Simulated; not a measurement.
# SnLa3, r2SCAN: a self-consistent calculation at fixed positions

Program: an electronic-structure code (development build), plane waves with its own PAW datasets. The cell is disordered. It was generated, and needn't be a real material.

## Input

Lengths are in Å, energies in eV and positions fractional. Keys for the starting density, mixing and convergence are left out.

```yaml
crystal:
  lattice:
    - [5.069765, 0.405744, -0.734368]
    - [0.897091, 4.638178, 0.230307]
    - [-0.457042, -0.029213, 5.996957]
  atoms:
    - { symbol: Sn, position: [0.67995, 0.542439, 0.052607] }
    - { symbol: La, position: [0.751639, 0.261507, 0.622027] }
    - { symbol: La, position: [0.309391, 0.145927, 0.073188] }
    - { symbol: La, position: [0.112714, 0.687792, 0.414831] }
kpoints:
  mp_grid: { grid: [4, 4, 3], shift: [0.5, 0.5, 0.0] }
magnetization:
  spin_polarized: false
scf:
  occupations: { method: fermi_dirac, width: 0.0899 }
  lower_state_search: "off"
hamiltonian:
  pseudopotentials: { kind: paw }
  xc: r2scan
basis:
  ecutwfc: 500
```

## Result

- Free energy: -24832.7012 eV per cell, -6208.1753 eV per atom (its zero depends on the PAW datasets)
- Energy extrapolated to zero smearing: -24832.6292 eV per cell
- Valence electrons: 47
- k-points at the start of the run: 24
- Spin: not polarised

Electrons near each atom are the smooth valence density's integral over a sphere (radii in Å: Sn 1.40, La 1.40). The spheres may overlap, only waves up to 11 Å⁻¹ are summed, and the values aren't ionic charges.

| Atom | Electrons |
|---|---|
| Sn 1 | 12.51 |
| La 2 | 8.33 |
| La 3 | 8.33 |
| La 4 | 8.34 |

Long-wave Fourier components of the smooth valence density, as the integral over the cell of the density times exp(-iG·r), in electrons:

| h k l | d, Å | Re | Im |
|---|---|---|---|
| 0 0 1 | 5.846 | 5.74 | -6.02 |
| 1 0 0 | 4.828 | -1.97 | 5.93 |
| 0 1 0 | 4.551 | -9.46 | -3.08 |
| 1 0 -1 | 4.240 | -4.47 | 2.67 |
| 1 1 0 | 3.877 | 3.60 | -6.46 |
| 0 1 1 | 3.760 | 1.38 | 0.54 |
| 0 1 -1 | 3.443 | -8.68 | -3.79 |
| 1 1 -1 | 3.408 | -6.55 | -17.5 |
| 1 0 1 | 3.358 | -12.3 | 3.30 |
| 1 1 1 | 3.078 | -7.08 | -8.37 |
| 1 -1 0 | 2.939 | 0.12 | -11.3 |
| 0 0 2 | 2.923 | 10.6 | -8.24 |
| 1 -1 -1 | 2.866 | 15.7 | -3.44 |
| 1 0 -2 | 2.808 | -9.23 | -2.79 |

This state isn't known to be the ground state.
